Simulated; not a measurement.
# Pd4Mo2La4, a composed functional: a self-consistent calculation at fixed positions

Program: an electronic-structure code (development build), plane waves with its own PAW datasets. The cell is a known structure type with other elements put in, at an estimated volume. It was generated, and needn't be a real material.

## Input

Lengths are in Å, energies in eV and positions fractional. Keys for the starting density, mixing and convergence are left out.

```yaml
crystal:
  lattice:
    - [7.616688, 0.0, 0.0]
    - [0.0, 7.616688, 0.0]
    - [0.0, 0.0, 3.768254]
  atoms:
    - { symbol: Pd, position: [0.3767, 0.8767, 0.0] }
    - { symbol: Pd, position: [0.1233, 0.3767, 0.0] }
    - { symbol: Pd, position: [0.6233, 0.1233, 0.0] }
    - { symbol: Pd, position: [0.8767, 0.6233, 0.0] }
    - { symbol: Mo, position: [0.0, 0.0, 0.0] }
    - { symbol: Mo, position: [0.5, 0.5, 0.0] }
    - { symbol: La, position: [0.1778, 0.6778, 0.5] }
    - { symbol: La, position: [0.3222, 0.1778, 0.5] }
    - { symbol: La, position: [0.8222, 0.3222, 0.5] }
    - { symbol: La, position: [0.6778, 0.8222, 0.5] }
kpoints:
  mp_grid: { grid: [1, 1, 3], shift: [0, 0, 0] }
magnetization:
  spin_polarized: false
scf:
  occupations: { method: fermi_dirac }
hamiltonian:
  pseudopotentials: { kind: paw }
  xc:
    exchange: hjs_pbesol
    correlation: pbesol
    exx: { coeff: 0.196, omega: 0.219 }
basis:
  ecutwfc: 420
```

## Result

The hybrid ran on the mesh above. Its free energy and density were then corrected to a 3×3×5 mesh, by adding the change that a PBEsol run showed between the two meshes.

- Free energy: -62247.8681 eV per cell, -6224.7868 eV per atom (its zero depends on the PAW datasets)
- Valence electrons: 144
- k-points at the start of the run: 2
- Spin: not polarised

Electrons near each atom are the smooth valence density's integral over a sphere (radii in Å: Pd 1.40, Mo 1.40, La 1.40). The spheres may overlap, only waves up to 11 Å⁻¹ are summed, and the values aren't ionic charges.

| Atom | Electrons |
|---|---|
| Pd 1 | 17.53 |
| Pd 2 | 17.53 |
| Pd 3 | 17.53 |
| Pd 4 | 17.53 |
| Mo 5 | 12.33 |
| Mo 6 | 12.33 |
| La 7 | 8.33 |
| La 8 | 8.33 |
| La 9 | 8.33 |
| La 10 | 8.33 |

Long-wave Fourier components of the smooth valence density, as its integral over the cell times exp(-iG·r), in electrons:

| h k l | d, Å | Re | Im |
|---|---|---|---|
| 1 1 0 | 5.386 | -14.8 | 0.00 |
| 1 -1 0 | 5.386 | -14.8 | 0.00 |
| 0 2 0 | 3.808 | 6.16 | 0.00 |
| 2 0 0 | 3.808 | 6.16 | 0.00 |
| 0 0 1 | 3.768 | 51.0 | 0.00 |
| 1 2 0 | 3.406 | 21.9 | 0.00 |
| 1 -2 0 | 3.406 | -21.9 | 0.00 |
| 2 1 0 | 3.406 | -21.9 | 0.00 |
| 2 -1 0 | 3.406 | 21.9 | 0.00 |
| 1 1 1 | 3.088 | -5.47 | 0.00 |
| 1 1 -1 | 3.088 | -5.47 | 0.00 |
| 1 -1 1 | 3.088 | -5.47 | 0.00 |
| 1 -1 -1 | 3.088 | -5.47 | 0.00 |
| 2 2 0 | 2.693 | 18.4 | 0.00 |

This state isn't known to be the ground state.
